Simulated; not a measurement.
# Cs2SbAgCl6, PBE: a self-consistent calculation at fixed positions

Program: an electronic-structure code (development build), plane waves with its own PAW datasets. The cell matches entry 1546185 of the Crystallography Open Database, at 0.975 times its volume per atom.

## Input

Lengths are in Å, energies in eV and positions fractional. Keys for the starting density, mixing and convergence are left out.

```yaml
crystal:
  lattice:
    - [0.0, 5.287394, 5.287394]
    - [5.287394, 0.0, 5.287394]
    - [5.287394, 5.287394, 0.0]
  atoms:
    - { symbol: Cs, position: [0.25, 0.25, 0.25] }
    - { symbol: Cs, position: [0.75, 0.75, 0.75] }
    - { symbol: Sb, position: [0.0, 0.0, 0.0] }
    - { symbol: Ag, position: [0.5, 0.5, 0.5] }
    - { symbol: Cl, position: [0.75373, 0.24627, 0.24627] }
    - { symbol: Cl, position: [0.24627, 0.75373, 0.24627] }
    - { symbol: Cl, position: [0.24627, 0.75373, 0.75373] }
    - { symbol: Cl, position: [0.75373, 0.24627, 0.75373] }
    - { symbol: Cl, position: [0.24627, 0.24627, 0.75373] }
    - { symbol: Cl, position: [0.75373, 0.75373, 0.24627] }
kpoints:
  mp_grid: { grid: [3, 3, 3], shift: [0.0, 0.0, 0.0] }
magnetization:
  spin_polarized: false
scf:
  occupations: { method: methfessel_paxton, width: 0.0222 }
  lower_state_search: "off"
hamiltonian:
  pseudopotentials: { kind: paw }
  xc: pbe
basis:
  ecutwfc: 420
```

## Result

- Free energy: -31906.4182 eV per cell, -3190.6418 eV per atom (its zero depends on the PAW datasets)
- Energy extrapolated to zero smearing: -31906.4182 eV per cell
- Valence electrons: 94
- k-points at the start of the run: 4
- Spin: not polarised

Electrons near each atom are the smooth valence density's integral over a sphere (radii in Å: Cs 1.40, Sb 1.40, Ag 1.40, Cl 1.28). The spheres may overlap, only waves up to 11 Å⁻¹ are summed, and the values aren't ionic charges.

| Atom | Electrons |
|---|---|
| Cs 1 | 6.67 |
| Cs 2 | 6.67 |
| Sb 3 | 12.88 |
| Ag 4 | 17.90 |
| Cl 5 | 6.23 |
| Cl 6 | 6.23 |
| Cl 7 | 6.23 |
| Cl 8 | 6.23 |
| Cl 9 | 6.23 |
| Cl 10 | 6.23 |

Long-wave Fourier components of the smooth valence density, as its integral over the cell times exp(-iG·r), in electrons:

| h k l | d, Å | Re | Im |
|---|---|---|---|
| 0 0 1 | 6.105 | -3.47 | 0.00 |
| 0 1 0 | 6.105 | -3.47 | 0.00 |
| 1 0 0 | 6.105 | -3.47 | 0.00 |
| 1 1 1 | 6.105 | -3.47 | 0.00 |
| 0 1 1 | 5.287 | 27.7 | 0.00 |
| 1 0 1 | 5.287 | 27.7 | 0.00 |
| 1 1 0 | 5.287 | 27.7 | 0.00 |
| 0 1 -1 | 3.739 | 24.0 | 0.00 |
| 1 0 -1 | 3.739 | 24.0 | 0.00 |
| 1 1 2 | 3.739 | 24.0 | 0.00 |
| 1 2 1 | 3.739 | 24.0 | 0.00 |
| 1 -1 0 | 3.739 | 24.0 | 0.00 |
| 2 1 1 | 3.739 | 24.0 | 0.00 |
| 0 1 2 | 3.188 | -4.19 | 0.00 |

This state isn't known to be the ground state.
